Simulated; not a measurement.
# GeBaAg2Se4, a composed functional: a self-consistent calculation at fixed positions

Program: an electronic-structure code (development build), plane waves with its own PAW datasets. The cell matches entry 1509698 of the Crystallography Open Database, at 0.995 times its volume per atom.

## Input

Lengths are in Å, energies in eV and positions fractional. Keys for the starting density, mixing and convergence are left out.

```yaml
crystal:
  lattice:
    - [-3.52331, 3.625645, 4.119846]
    - [3.52331, -3.625645, 4.119846]
    - [3.52331, 3.625645, -4.119846]
  atoms:
    - { symbol: Ge, position: [0.5, 0.5, 0.0] }
    - { symbol: Ba, position: [0.0, 0.0, 0.0] }
    - { symbol: Ag, position: [0.7092, 0.2092, 0.5] }
    - { symbol: Ag, position: [0.2908, 0.7908, 0.5] }
    - { symbol: Se, position: [0.85125, 0.85325, 0.384] }
    - { symbol: Se, position: [0.46925, 0.46725, 0.616] }
    - { symbol: Se, position: [0.14875, 0.53275, 0.002] }
    - { symbol: Se, position: [0.53075, 0.14675, 0.998] }
kpoints:
  mp_grid: { grid: [2, 2, 2], shift: [0, 0, 0] }
magnetization:
  spin_polarized: false
scf:
  occupations: { method: fermi_dirac }
hamiltonian:
  pseudopotentials: { kind: paw }
  xc: { exchange: pbesol, correlation: pbesol, exx: { coeff: 0.183 } }
basis:
  ecutwfc: 420
```

## Result

The hybrid ran on the mesh above. Its free energy and density were then corrected to a 4×4×4 mesh, by adding the change that a PBEsol run showed between the two meshes.

- Free energy: -46967.2130 eV per cell, -5870.9016 eV per atom (its zero depends on the PAW datasets)
- Valence electrons: 126
- k-points at the start of the run: 5
- Spin: not polarised

Electrons near each atom are the smooth valence density's integral over a sphere (radii in Å: Ge 1.40, Ba 1.40, Ag 1.40, Se 1.40). The spheres may overlap, only waves up to 11 Å⁻¹ are summed, and the values aren't ionic charges.

| Atom | Electrons |
|---|---|
| Ge 1 | 13.19 |
| Ba 2 | 7.29 |
| Ag 3 | 18.02 |
| Ag 4 | 18.02 |
| Se 5 | 15.11 |
| Se 6 | 15.11 |
| Se 7 | 15.11 |
| Se 8 | 15.11 |

Long-wave Fourier components of the smooth valence density, as its integral over the cell times exp(-iG·r), in electrons:

| h k l | d, Å | Re | Im |
|---|---|---|---|
| 0 1 -1 | 5.444 | -24.7 | 0.00 |
| 1 0 0 | 5.444 | -24.7 | 0.00 |
| 0 1 0 | 5.355 | -7.45 | 0.00 |
| 1 0 -1 | 5.355 | -7.45 | 0.00 |
| 0 0 1 | 5.053 | -7.22 | 0.00 |
| 1 -1 0 | 5.053 | -7.22 | 0.00 |
| 1 1 -1 | 4.120 | -31.9 | 0.00 |
| 1 -1 1 | 3.626 | 7.67 | 0.00 |
| 1 -1 -1 | 3.523 | 6.64 | 0.00 |
| 0 2 -1 | 3.193 | 34.2 | -35.8 |
| 1 1 0 | 3.193 | 34.2 | 35.8 |
| 1 1 -2 | 3.193 | 34.2 | 35.8 |
| 2 0 -1 | 3.193 | 34.2 | -35.8 |
| 0 1 -2 | 3.002 | 6.30 | -23.4 |

This state isn't known to be the ground state.
